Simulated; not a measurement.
# I8Se2Li2, a composed functional: a self-consistent calculation at fixed positions

Program: an electronic-structure code (development build), plane waves with its own PAW datasets. The cell is a known structure type with other elements put in, at an estimated volume. It was generated, and needn't be a real material.

## Input

Lengths are in Å, energies in eV and positions fractional. Keys for the starting density, mixing and convergence are left out.

```yaml
crystal:
  lattice:
    - [11.582573, 0.0, 6.146787]
    - [0.0, 4.405684, 0.0]
    - [-3.766753, 0.0, 6.146787]
  atoms:
    - { symbol: I, position: [0.11787, 0.985, 0.3111] }
    - { symbol: I, position: [0.38213, 0.485, 0.1889] }
    - { symbol: I, position: [0.88213, 0.015, 0.6889] }
    - { symbol: I, position: [0.61787, 0.515, 0.8111] }
    - { symbol: Se, position: [0.0, 0.0, 0.0] }
    - { symbol: Se, position: [0.5, 0.5, 0.5] }
    - { symbol: I, position: [0.13962, 0.33611, 0.83702] }
    - { symbol: I, position: [0.36038, 0.83611, 0.66298] }
    - { symbol: I, position: [0.86038, 0.66389, 0.16298] }
    - { symbol: I, position: [0.63962, 0.16389, 0.33702] }
    - { symbol: Li, position: [0.0, 0.5, 0.5] }
    - { symbol: Li, position: [0.5, 0.0, 0.0] }
kpoints:
  mp_grid: { grid: [2, 4, 3], shift: [0.0, 0.0, 0.0] }
magnetization:
  spin_polarized: false
scf:
  occupations: { method: fermi_dirac }
  lower_state_search: "off"
hamiltonian:
  pseudopotentials: { kind: paw }
  xc: { exchange: { b88: 0.49, rpbe: 0.51 }, correlation: pbesol }
basis:
  ecutwfc: 420
```

## Result

- Free energy: -71690.5256 eV per cell, -5974.2105 eV per atom (its zero depends on the PAW datasets)
- Energy extrapolated to zero smearing: -71690.4158 eV per cell
- Valence electrons: 174
- k-points at the start of the run: 12
- Spin: not polarised

Electrons near each atom are the smooth valence density's integral over a sphere (radii in Å: I 1.40, Se 1.40, Li 1.40). The spheres may overlap, only waves up to 11 Å⁻¹ are summed, and the values aren't ionic charges.

| Atom | Electrons |
|---|---|
| I 1 | 15.12 |
| I 2 | 15.12 |
| I 3 | 15.12 |
| I 4 | 15.12 |
| Se 5 | 14.88 |
| Se 6 | 14.88 |
| I 7 | 15.07 |
| I 8 | 15.07 |
| I 9 | 15.07 |
| I 10 | 15.07 |
| Li 11 | 2.40 |
| Li 12 | 2.40 |

Long-wave Fourier components of the smooth valence density, as its integral over the cell times exp(-iG·r), in electrons:

| h k l | d, Å | Re | Im |
|---|---|---|---|
| 2 0 0 | 6.544 | 28.3 | 0.00 |
| 1 0 -1 | 6.477 | 25.4 | 0.00 |
| 1 0 1 | 6.147 | 28.6 | 0.00 |
| 1 1 0 | 4.175 | 41.8 | 0.00 |
| 1 -1 0 | 4.175 | 41.8 | 0.00 |
| 3 0 -1 | 3.837 | 24.9 | 0.00 |
| 0 1 1 | 3.757 | -2.38 | 0.00 |
| 0 1 -1 | 3.757 | -2.38 | 0.00 |
| 2 1 0 | 3.655 | -35.1 | 0.00 |
| 2 -1 0 | 3.655 | 35.1 | 0.00 |
| 1 1 -1 | 3.643 | -42.0 | 0.00 |
| 1 -1 -1 | 3.643 | 42.0 | 0.00 |
| 3 0 1 | 3.632 | -5.55 | 0.00 |
| 0 0 2 | 3.598 | -27.1 | 0.00 |

This state isn't known to be the ground state.
